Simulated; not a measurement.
# Bi2Sr6, PBE with spin-orbit coupling: a self-consistent calculation at fixed positions

Program: an electronic-structure code (development build), plane waves with its own PAW datasets. The cell is a known structure type with other elements put in, at an estimated volume. It was generated, and needn't be a real material.

## Input

Lengths are in Å, energies in eV and positions fractional. Keys for the starting density, mixing and convergence are left out.

```yaml
crystal:
  lattice:
    - [2.926289, 5.068478, 0.0]
    - [-2.926289, 5.068478, 0.0]
    - [0.0, 0.0, 10.38699]
  atoms:
    - { symbol: Bi, position: [0.3333, 0.3334, 0.25] }
    - { symbol: Bi, position: [0.6666, 0.6667, 0.75] }
    - { symbol: Sr, position: [0.0, 0.0, 0.25] }
    - { symbol: Sr, position: [0.0, 0.0, 0.75] }
    - { symbol: Sr, position: [0.3333, 0.3334, 0.583] }
    - { symbol: Sr, position: [0.6666, 0.6667, 0.083] }
    - { symbol: Sr, position: [0.3333, 0.3334, 0.917] }
    - { symbol: Sr, position: [0.6667, 0.6667, 0.417] }
kpoints:
  mp_grid: { grid: [4, 4, 2], shift: [0.0, 0.0, 0.0] }
magnetization:
  noncollinear: true
  spin_orbit: true
scf:
  occupations: { method: fermi_dirac, width: 0.0109 }
hamiltonian:
  pseudopotentials: { kind: paw_fr }
  xc: pbe
basis:
  ecutwfc: 420
```

## Result

- Free energy: -46148.1219 eV per cell, -5768.5152 eV per atom (its zero depends on the PAW datasets)
- Energy extrapolated to zero smearing: -46148.1206 eV per cell
- Valence electrons: 90
- k-points at the start of the run: 20
- Spin: spinor wavefunctions, with every site's spin moment under 0.01 μB

Electrons near each atom are the smooth valence density's integral over a sphere (radii in Å: Bi 1.40, Sr 1.40). The spheres may overlap, only waves up to 11 Å⁻¹ are summed, and the values aren't ionic charges.

| Atom | Electrons |
|---|---|
| Bi 1 | 12.98 |
| Bi 2 | 12.98 |
| Sr 3 | 8.05 |
| Sr 4 | 8.05 |
| Sr 5 | 8.04 |
| Sr 6 | 8.04 |
| Sr 7 | 8.04 |
| Sr 8 | 8.04 |

Long-wave Fourier components of the smooth valence density, as its integral over the cell times exp(-iG·r), in electrons:

| h k l | d, Å | Re | Im |
|---|---|---|---|
| 0 0 2 | 5.194 | -23.5 | 0.00 |
| 0 1 0 | 5.069 | -11.6 | 0.01 |
| 1 0 0 | 5.069 | -11.6 | -0.01 |
| 1 1 0 | 5.069 | -11.6 | 0.00 |
| 0 1 1 | 4.555 | -7.86 | 0.00 |
| 0 1 -1 | 4.555 | 7.86 | 0.00 |
| 1 0 1 | 4.555 | -7.86 | -0.01 |
| 1 0 -1 | 4.555 | 7.85 | 0.00 |
| 1 1 1 | 4.555 | 7.86 | 0.00 |
| 1 1 -1 | 4.555 | -7.85 | 0.00 |
| 0 1 2 | 3.627 | -7.03 | 0.00 |
| 0 1 -2 | 3.627 | -7.03 | 0.00 |
| 1 0 2 | 3.627 | -7.03 | 0.00 |
| 1 0 -2 | 3.627 | -7.02 | 0.00 |

This state isn't known to be the ground state.
